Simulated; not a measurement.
# O4Gd2Na2, PBE: a self-consistent calculation at fixed positions

Program: an electronic-structure code (development build), plane waves with its own PAW datasets. The cell is strained, with displaced atoms. It was generated, and needn't be a real material.

## Input

Lengths are in Å, energies in eV and positions fractional. Keys for the starting density, mixing and convergence are left out.

```yaml
crystal:
  lattice:
    - [-0.093576, 4.657143, 0.060283]
    - [4.473823, -0.093576, 0.022437]
    - [2.164803, 2.213755, -5.203845]
  atoms:
    - { symbol: O, position: [0.23355, 0.256038, 0.525423] }
    - { symbol: O, position: [0.994144, 0.477163, 0.048674] }
    - { symbol: O, position: [0.490263, 0.087283, 0.912368] }
    - { symbol: O, position: [0.802212, 0.793264, 0.457465] }
    - { symbol: Gd, position: [0.043599, 0.029778, 0.964738] }
    - { symbol: Gd, position: [0.727282, 0.260293, 0.518838] }
    - { symbol: Na, position: [0.51548, 0.51267, 0.944543] }
    - { symbol: Na, position: [0.244915, 0.749117, 0.520126] }
kpoints:
  mp_grid: { grid: [4, 4, 4], shift: [0.0, 0.0, 0.0] }
magnetization:
  spin_polarized: false
scf:
  occupations: { method: fermi_dirac }
  lower_state_search: "off"
hamiltonian:
  pseudopotentials: { kind: paw }
  xc: pbe
basis:
  ecutwfc: 420
```

## Result

- Free energy: -23902.1514 eV per cell, -2987.7689 eV per atom (its zero depends on the PAW datasets)
- Energy extrapolated to zero smearing: -23901.4098 eV per cell
- Valence electrons: 78
- k-points at the start of the run: 36
- Spin: not polarised

Electrons near each atom are the smooth valence density's integral over a sphere (radii in Å: O 0.95, Gd 1.40, Na 1.40). The spheres may overlap, only waves up to 11 Å⁻¹ are summed, and the values aren't ionic charges.

| Atom | Electrons |
|---|---|
| O 1 | 5.68 |
| O 2 | 5.65 |
| O 3 | 5.81 |
| O 4 | 5.65 |
| Gd 5 | 16.23 |
| Gd 6 | 16.16 |
| Na 7 | 8.71 |
| Na 8 | 8.60 |

Long-wave Fourier components of the smooth valence density, as its integral over the cell times exp(-iG·r), in electrons:

| h k l | d, Å | Re | Im |
|---|---|---|---|
| 0 0 1 | 5.244 | -1.54 | 9.27 |
| 1 0 0 | 4.295 | 6.06 | 2.40 |
| 1 0 1 | 4.212 | 7.78 | -12.8 |
| 0 1 0 | 4.129 | 5.03 | -11.2 |
| 0 1 1 | 4.097 | 8.42 | 4.68 |
| 1 -1 0 | 3.292 | 1.09 | -5.49 |
| 1 1 1 | 3.159 | -0.58 | -2.10 |
| 1 0 -1 | 2.831 | 1.16 | -1.02 |
| 1 -1 -1 | 2.802 | 14.4 | -2.19 |
| 1 -1 1 | 2.775 | 17.9 | 0.59 |
| 0 1 -1 | 2.768 | -1.25 | -3.02 |
| 1 0 2 | 2.760 | 3.96 | -4.81 |
| 0 1 2 | 2.740 | 0.05 | 0.07 |
| 1 1 0 | 2.737 | 15.3 | -1.05 |

This state isn't known to be the ground state.
